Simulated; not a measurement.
# BaSm2NiO5, r2SCAN: a self-consistent calculation at fixed positions

Program: an electronic-structure code (development build), plane waves with its own PAW datasets. The cell matches entry 2002377 of the Crystallography Open Database, at 1.001 times its volume per atom.

## Input

Lengths are in Å, energies in eV and positions fractional. Keys for the starting density, mixing and convergence are left out.

```yaml
crystal:
  lattice:
    - [0.0, 5.876715, 0.0]
    - [3.807311, 0.0, 0.0]
    - [1.903656, 2.938358, -5.781688]
  atoms:
    - { symbol: Ba, position: [0.0, 0.0, 0.0] }
    - { symbol: Sm, position: [0.7025, 0.2025, 0.595] }
    - { symbol: Sm, position: [0.2975, 0.7975, 0.405] }
    - { symbol: Ni, position: [0.5, 0.5, 0.0] }
    - { symbol: O, position: [0.115, 0.354, 0.292] }
    - { symbol: O, position: [0.593, 0.354, 0.292] }
    - { symbol: O, position: [0.885, 0.646, 0.708] }
    - { symbol: O, position: [0.407, 0.646, 0.708] }
    - { symbol: O, position: [0.5, 0.0, 0.0] }
kpoints:
  mp_grid: { grid: [4, 5, 3], shift: [0.5, 0.0, 0.5] }
magnetization:
  spin_polarized: false
scf:
  occupations: { method: methfessel_paxton, width: 0.0186 }
  lower_state_search: standard
hamiltonian:
  pseudopotentials: { kind: paw }
  xc: r2scan
basis:
  ecutwfc: 500
```

## Result

- Free energy: -31170.4681 eV per cell, -3463.3853 eV per atom (its zero depends on the PAW datasets)
- Energy extrapolated to zero smearing: -31170.4680 eV per cell
- Valence electrons: 90
- k-points at the start of the run: 30
- Spin: not polarised

Electrons near each atom are the smooth valence density's integral over a sphere (radii in Å: Ba 1.40, Sm 1.40, Ni 1.38, O 0.95). The spheres may overlap, only waves up to 11 Å⁻¹ are summed, and the values aren't ionic charges.

| Atom | Electrons |
|---|---|
| Ba 1 | 7.33 |
| Sm 2 | 13.78 |
| Sm 3 | 13.78 |
| Ni 4 | 17.91 |
| O 5 | 5.67 |
| O 6 | 5.67 |
| O 7 | 5.67 |
| O 8 | 5.67 |
| O 9 | 5.78 |

Long-wave Fourier components of the smooth valence density, as its integral over the cell times exp(-iG·r), in electrons:

| h k l | d, Å | Re | Im |
|---|---|---|---|
| 0 0 1 | 5.782 | 1.70 | 0.00 |
| 1 0 0 | 5.239 | -23.4 | 0.00 |
| 1 0 1 | 5.239 | -23.4 | 0.00 |
| 0 1 0 | 3.616 | -11.3 | 0.00 |
| 0 1 1 | 3.616 | -11.3 | 0.00 |
| 1 0 -1 | 3.223 | 0.90 | 0.00 |
| 1 0 2 | 3.223 | 0.90 | 0.00 |
| 1 1 1 | 3.195 | -4.20 | 0.00 |
| 1 -1 0 | 3.195 | -4.20 | 0.00 |
| 2 0 1 | 2.938 | 20.2 | 0.00 |
| 0 0 2 | 2.891 | 11.7 | 0.00 |
| 1 1 0 | 2.797 | 24.8 | 0.00 |
| 1 1 2 | 2.797 | 24.8 | 0.00 |
| 1 -1 1 | 2.797 | 24.8 | 0.00 |

This state isn't known to be the ground state.
